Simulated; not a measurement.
# Mg4Sn4Sr4, r2SCAN: a self-consistent calculation at fixed positions

Program: an electronic-structure code (development build), plane waves with its own PAW datasets. The cell is strained, with displaced atoms. It was generated, and needn't be a real material.

## Input

Lengths are in Å, energies in eV and positions fractional. Keys for the starting density, mixing and convergence are left out.

```yaml
crystal:
  lattice:
    - [8.182074, -0.075465, -0.010051]
    - [-0.045389, 4.936436, -0.004249]
    - [-0.010751, -0.007557, 8.737597]
  atoms:
    - { symbol: Mg, position: [0.664208, 0.226776, 0.068195] }
    - { symbol: Mg, position: [0.855866, 0.758301, 0.586296] }
    - { symbol: Mg, position: [0.145636, 0.243489, 0.435179] }
    - { symbol: Mg, position: [0.351377, 0.74149, 0.936134] }
    - { symbol: Sn, position: [0.273363, 0.299654, 0.11164] }
    - { symbol: Sn, position: [0.211632, 0.764968, 0.585893] }
    - { symbol: Sn, position: [0.788783, 0.27215, 0.400423] }
    - { symbol: Sn, position: [0.731792, 0.750184, 0.887738] }
    - { symbol: Sr, position: [0.513407, 0.288947, 0.665864] }
    - { symbol: Sr, position: [0.021051, 0.762813, 0.204707] }
    - { symbol: Sr, position: [0.018409, 0.253847, 0.80782] }
    - { symbol: Sr, position: [0.450793, 0.780721, 0.284295] }
kpoints:
  mp_grid: { grid: [3, 4, 2], shift: [0.0, 0.5, 0.0] }
magnetization:
  spin_polarized: false
scf:
  occupations: { method: fermi_dirac }
  lower_state_search: "off"
hamiltonian:
  pseudopotentials: { kind: paw }
  xc: r2scan
basis:
  ecutwfc: 500
```

## Result

- Free energy: -46087.5405 eV per cell, -3840.6284 eV per atom (its zero depends on the PAW datasets)
- Energy extrapolated to zero smearing: -46087.5209 eV per cell
- Valence electrons: 136
- k-points at the start of the run: 12
- Spin: not polarised

Electrons near each atom are the smooth valence density's integral over a sphere (radii in Å: Mg 1.40, Sn 1.40, Sr 1.40). The spheres may overlap, only waves up to 11 Å⁻¹ are summed, and the values aren't ionic charges.

| Atom | Electrons |
|---|---|
| Mg 1 | 8.80 |
| Mg 2 | 8.91 |
| Mg 3 | 8.96 |
| Mg 4 | 8.85 |
| Sn 5 | 12.45 |
| Sn 6 | 12.41 |
| Sn 7 | 12.35 |
| Sn 8 | 12.35 |
| Sr 9 | 8.01 |
| Sr 10 | 8.04 |
| Sr 11 | 8.02 |
| Sr 12 | 8.06 |

Long-wave Fourier components of the smooth valence density, as the integral over the cell of the density times exp(-iG·r), in electrons:

| h k l | d, Å | Re | Im |
|---|---|---|---|
| 0 0 1 | 8.738 | -2.10 | -1.26 |
| 1 0 0 | 8.181 | 4.29 | -3.49 |
| 1 0 -1 | 5.979 | -9.38 | 0.06 |
| 1 0 1 | 5.965 | -21.6 | 1.85 |
| 0 1 0 | 4.936 | -2.36 | 0.75 |
| 0 0 2 | 4.369 | 12.9 | -3.01 |
| 0 1 -1 | 4.301 | 13.7 | 2.05 |
| 0 1 1 | 4.294 | -16.8 | 1.52 |
| 1 -1 0 | 4.261 | -1.87 | 1.95 |
| 1 1 0 | 4.192 | 4.23 | 1.48 |
| 2 0 0 | 4.090 | -25.1 | 0.84 |
| 1 0 -2 | 3.858 | 16.3 | -3.33 |
| 1 0 2 | 3.850 | -16.7 | 2.54 |
| 1 -1 1 | 3.830 | 10.3 | 14.7 |

This state isn't known to be the ground state.
